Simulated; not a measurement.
# Pd3Be, a composed functional: a self-consistent calculation at fixed positions

Program: an electronic-structure code (development build), plane waves with its own PAW datasets. The cell is a known structure type with other elements put in, at an estimated volume. It was generated, and needn't be a real material.

## Input

Lengths are in Å, energies in eV and positions fractional. Keys for the starting density, mixing and convergence are left out.

```yaml
crystal:
  lattice:
    - [0.0, 3.71300028, 0.0]
    - [3.71300028, 0.0, 0.0]
    - [1.85649963, 1.85649963, -3.81730853]
  atoms:
    - { symbol: Pd, position: [0.75, 0.25, 0.5] }
    - { symbol: Pd, position: [0.25, 0.75, 0.5] }
    - { symbol: Be, position: [0.0, 0.0, 0.0] }
    - { symbol: Pd, position: [0.5, 0.5, 0.0] }
kpoints:
  mp_grid: { grid: [5, 5, 5], shift: [0.0, 0.0, 0.5] }
magnetization:
  spin_polarized: false
scf:
  occupations: { method: gaussian, width: 0.0531 }
  lower_state_search: "off"
hamiltonian:
  pseudopotentials: { kind: paw }
  xc: { exchange: { b88: 0.86, slater: 0.14 }, correlation: lyp }
basis:
  ecutwfc: 420
```

## Result

- Free energy: -20971.8654 eV per cell, -5242.9664 eV per atom (its zero depends on the PAW datasets)
- Energy extrapolated to zero smearing: -20971.8619 eV per cell
- Valence electrons: 56
- k-points at the start of the run: 18
- Spin: not polarised

Electrons near each atom are the smooth valence density's integral over a sphere (radii in Å: Pd 1.40, Be 1.31). The spheres may overlap, only waves up to 11 Å⁻¹ are summed, and the values aren't ionic charges.

| Atom | Electrons |
|---|---|
| Pd 1 | 17.55 |
| Pd 2 | 17.55 |
| Be 3 | 1.74 |
| Pd 4 | 17.54 |

Long-wave Fourier components of the smooth valence density, as its integral over the cell times exp(-iG·r), in electrons:

| h k l | d, Å | Re | Im |
|---|---|---|---|
| 0 0 1 | 3.817 | -12.7 | 0.00 |
| 0 1 0 | 3.339 | -11.9 | 0.00 |
| 0 1 1 | 3.339 | -11.9 | 0.00 |
| 1 0 0 | 3.339 | -11.9 | 0.00 |
| 1 0 1 | 3.339 | -11.9 | 0.00 |
| 1 -1 0 | 2.626 | -10.1 | 0.00 |
| 1 1 1 | 2.626 | -10.1 | 0.00 |
| 1 1 0 | 2.163 | 24.9 | 0.00 |
| 1 1 2 | 2.163 | 24.9 | 0.00 |
| 1 -1 1 | 2.163 | 24.9 | 0.00 |
| 1 -1 -1 | 2.163 | 24.9 | 0.00 |
| 0 1 2 | 2.099 | -7.90 | 0.00 |
| 0 1 -1 | 2.099 | -7.90 | 0.00 |
| 1 0 2 | 2.099 | -7.90 | 0.00 |

This state isn't known to be the ground state.
